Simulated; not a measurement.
# LuNi5, r2SCAN: a self-consistent calculation at fixed positions

Program: an electronic-structure code (development build), plane waves with its own PAW datasets. The cell is strained, with displaced atoms. It was generated, and needn't be a real material.

## Input

Lengths are in Å, energies in eV and positions fractional. Keys for the starting density, mixing and convergence are left out.

```yaml
crystal:
  lattice:
    - [4.755312, 0.01385, 0.024453]
    - [-2.365662, 4.304214, -0.054379]
    - [0.020078, -0.039963, 3.954659]
  atoms:
    - { symbol: Lu, position: [0.976415, 0.957919, 0.024735] }
    - { symbol: Ni, position: [0.479096, 0.013295, 0.499042] }
    - { symbol: Ni, position: [0.508782, 0.518807, 0.434303] }
    - { symbol: Ni, position: [0.97901, 0.456328, 0.424624] }
    - { symbol: Ni, position: [0.281108, 0.591558, 0.015784] }
    - { symbol: Ni, position: [0.6244, 0.33237, 0.070156] }
kpoints:
  mp_grid: { grid: [4, 4, 5], shift: [0.5, 0.5, 0.5] }
magnetization:
  spin_polarized: false
scf:
  occupations: { method: fermi_dirac }
  lower_state_search: "off"
hamiltonian:
  pseudopotentials: { kind: paw }
  xc: r2scan
basis:
  ecutwfc: 500
```

## Result

- Free energy: -43968.7566 eV per cell, -7328.1261 eV per atom (its zero depends on the PAW datasets)
- Energy extrapolated to zero smearing: -43968.6412 eV per cell
- Valence electrons: 115
- k-points at the start of the run: 40
- Spin: not polarised

Electrons near each atom are the smooth valence density's integral over a sphere (radii in Å: Lu 1.40, Ni 1.38). The spheres may overlap, only waves up to 11 Å⁻¹ are summed, and the values aren't ionic charges.

| Atom | Electrons |
|---|---|
| Lu 1 | 22.90 |
| Ni 2 | 17.82 |
| Ni 3 | 18.59 |
| Ni 4 | 18.33 |
| Ni 5 | 18.22 |
| Ni 6 | 18.71 |

Long-wave Fourier components of the smooth valence density, as its integral over the cell times exp(-iG·r), in electrons:

| h k l | d, Å | Re | Im |
|---|---|---|---|
| 0 1 0 | 4.310 | -16.1 | -3.43 |
| 1 0 0 | 4.174 | -9.55 | -0.46 |
| 1 -1 0 | 4.153 | -4.81 | -3.02 |
| 0 0 1 | 3.954 | 5.68 | -24.2 |
| 0 1 -1 | 2.943 | 13.9 | -8.68 |
| 1 -1 1 | 2.891 | 17.6 | -0.67 |
| 0 1 1 | 2.885 | 4.52 | 16.5 |
| 1 0 -1 | 2.871 | 14.7 | -3.73 |
| 1 0 1 | 2.870 | 23.1 | -1.46 |
| 1 -1 -1 | 2.837 | 24.2 | -0.99 |
| 1 1 0 | 2.466 | 22.5 | 10.5 |
| 1 -2 0 | 2.453 | 23.1 | -20.2 |
| 2 -1 0 | 2.377 | 24.0 | 12.7 |
| 0 2 0 | 2.155 | 41.7 | 7.54 |

This state isn't known to be the ground state.
